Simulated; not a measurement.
# AuAg, a composed functional: a self-consistent calculation at fixed positions

Program: an electronic-structure code (development build), plane waves with its own PAW datasets. The cell is a known structure type with other elements put in, at an estimated volume. It was generated, and needn't be a real material.

## Input

Lengths are in Å, energies in eV and positions fractional. Keys for the starting density, mixing and convergence are left out.

```yaml
crystal:
  lattice:
    - [0.0, 2.686084, 2.686084]
    - [2.686084, 0.0, 2.686084]
    - [2.686084, 2.686084, 0.0]
  atoms:
    - { symbol: Au, position: [0.25, 0.25, 0.25] }
    - { symbol: Ag, position: [0.0, 0.0, 0.0] }
kpoints:
  mp_grid: { grid: [6, 6, 6], shift: [0.0, 0.0, 0.0] }
magnetization:
  spin_polarized: false
scf:
  occupations: { method: fermi_dirac, width: 0.0235 }
  lower_state_search: "off"
hamiltonian:
  pseudopotentials: { kind: paw }
  xc: { exchange: { rpw86: 0.4, slater: 0.6 }, correlation: lda }
basis:
  ecutwfc: 420
```

## Result

- Free energy: -20594.9034 eV per cell, -10297.4517 eV per atom (its zero depends on the PAW datasets)
- Energy extrapolated to zero smearing: -20594.9029 eV per cell
- Valence electrons: 38
- k-points at the start of the run: 16
- Spin: not polarised

Electrons near each atom are the smooth valence density's integral over a sphere (radii in Å: Au 1.40, Ag 1.40). The spheres may overlap, only waves up to 11 Å⁻¹ are summed, and the values aren't ionic charges.

| Atom | Electrons |
|---|---|
| Au 1 | 18.44 |
| Ag 2 | 18.87 |

Long-wave Fourier components of the smooth valence density, as its integral over the cell times exp(-iG·r), in electrons:

| h k l | d, Å | Re | Im |
|---|---|---|---|
| 0 1 0 | 3.102 | 12.9 | -12.1 |
| 1 0 0 | 3.102 | 12.9 | -12.1 |
| 1 1 1 | 3.102 | 12.9 | 12.1 |
| 0 0 1 | 3.102 | 12.9 | -12.1 |
| 0 1 1 | 2.686 | 1.01 | 0.00 |
| 1 0 1 | 2.686 | 1.01 | 0.00 |
| 1 1 0 | 2.686 | 1.01 | 0.00 |
| 1 1 2 | 1.899 | 14.2 | 0.00 |
| 1 -1 0 | 1.899 | 14.2 | 0.00 |
| 0 1 -1 | 1.899 | 14.2 | 0.00 |
| 1 0 -1 | 1.899 | 14.2 | 0.00 |
| 1 2 1 | 1.899 | 14.2 | 0.00 |
| 2 1 1 | 1.899 | 14.2 | 0.00 |
| 0 2 1 | 1.620 | 5.89 | 4.59 |

This state isn't known to be the ground state.
